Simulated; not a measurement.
# Cu2Ti4S8, PBE: a self-consistent calculation at fixed positions

Program: an electronic-structure code (development build), plane waves with its own PAW datasets. The cell is strained, with displaced atoms. It was generated, and needn't be a real material.

## Input

Lengths are in Å, energies in eV and positions fractional. Keys for the starting density, mixing and convergence are left out.

```yaml
crystal:
  lattice:
    - [-0.003327, 4.878763, 5.069213]
    - [5.122692, -0.067453, 5.13334]
    - [4.918573, 4.73877, 0.136666]
  atoms:
    - { symbol: Cu, position: [0.120123, 0.135318, 0.121056] }
    - { symbol: Cu, position: [0.901763, 0.877866, 0.864445] }
    - { symbol: Ti, position: [0.502167, 0.505119, 0.497815] }
    - { symbol: Ti, position: [0.016889, 0.499767, 0.45569] }
    - { symbol: Ti, position: [0.510089, 0.488002, 0.01293] }
    - { symbol: Ti, position: [0.493901, 0.958717, 0.521008] }
    - { symbol: S, position: [0.270846, 0.248887, 0.268681] }
    - { symbol: S, position: [0.270799, 0.726432, 0.737457] }
    - { symbol: S, position: [0.230813, 0.265961, 0.734755] }
    - { symbol: S, position: [0.754852, 0.274432, 0.746851] }
    - { symbol: S, position: [0.728961, 0.260959, 0.244268] }
    - { symbol: S, position: [0.765915, 0.740618, 0.729192] }
    - { symbol: S, position: [0.246011, 0.735847, 0.262291] }
    - { symbol: S, position: [0.764427, 0.751671, 0.259274] }
kpoints:
  mp_grid: { grid: [3, 3, 3], shift: [0.5, 0.5, 0.5] }
magnetization:
  spin_polarized: false
scf:
  occupations: { method: fermi_dirac }
  lower_state_search: "off"
hamiltonian:
  pseudopotentials: { kind: paw }
  xc: pbe
basis:
  ecutwfc: 420
```

## Result

- Free energy: -30480.3963 eV per cell, -2177.1712 eV per atom (its zero depends on the PAW datasets)
- Energy extrapolated to zero smearing: -30480.2680 eV per cell
- Valence electrons: 134
- k-points at the start of the run: 14
- Spin: not polarised

Electrons near each atom are the smooth valence density's integral over a sphere (radii in Å: Cu 1.40, Ti 1.40, S 1.32). The spheres may overlap, only waves up to 11 Å⁻¹ are summed, and the values aren't ionic charges.

| Atom | Electrons |
|---|---|
| Cu 1 | 18.81 |
| Cu 2 | 18.89 |
| Ti 3 | 11.04 |
| Ti 4 | 11.41 |
| Ti 5 | 11.24 |
| Ti 6 | 11.15 |
| S 7 | 5.62 |
| S 8 | 5.67 |
| S 9 | 5.50 |
| S 10 | 5.49 |
| S 11 | 5.54 |
| S 12 | 5.43 |
| S 13 | 5.50 |
| S 14 | 5.65 |

Long-wave Fourier components of the smooth valence density, as its integral over the cell times exp(-iG·r), in electrons:

| h k l | d, Å | Re | Im |
|---|---|---|---|
| 0 1 0 | 5.857 | 0.50 | 1.14 |
| 1 0 0 | 5.764 | 6.50 | -2.50 |
| 1 1 1 | 5.750 | 0.65 | 4.26 |
| 0 0 1 | 5.547 | 1.83 | -1.26 |
| 1 1 0 | 5.029 | 2.98 | -1.30 |
| 0 1 1 | 5.016 | -1.60 | -0.79 |
| 1 0 1 | 4.839 | 2.74 | 0.80 |
| 1 2 1 | 3.626 | -31.9 | 3.39 |
| 1 -1 0 | 3.559 | 31.0 | 0.41 |
| 2 1 1 | 3.515 | -30.1 | 3.58 |
| 1 0 -1 | 3.482 | 30.8 | 0.35 |
| 0 1 -1 | 3.460 | 31.1 | -9.11 |
| 1 1 2 | 3.411 | -30.2 | -5.45 |
| 0 2 1 | 3.082 | -34.9 | -2.77 |

This state isn't known to be the ground state.
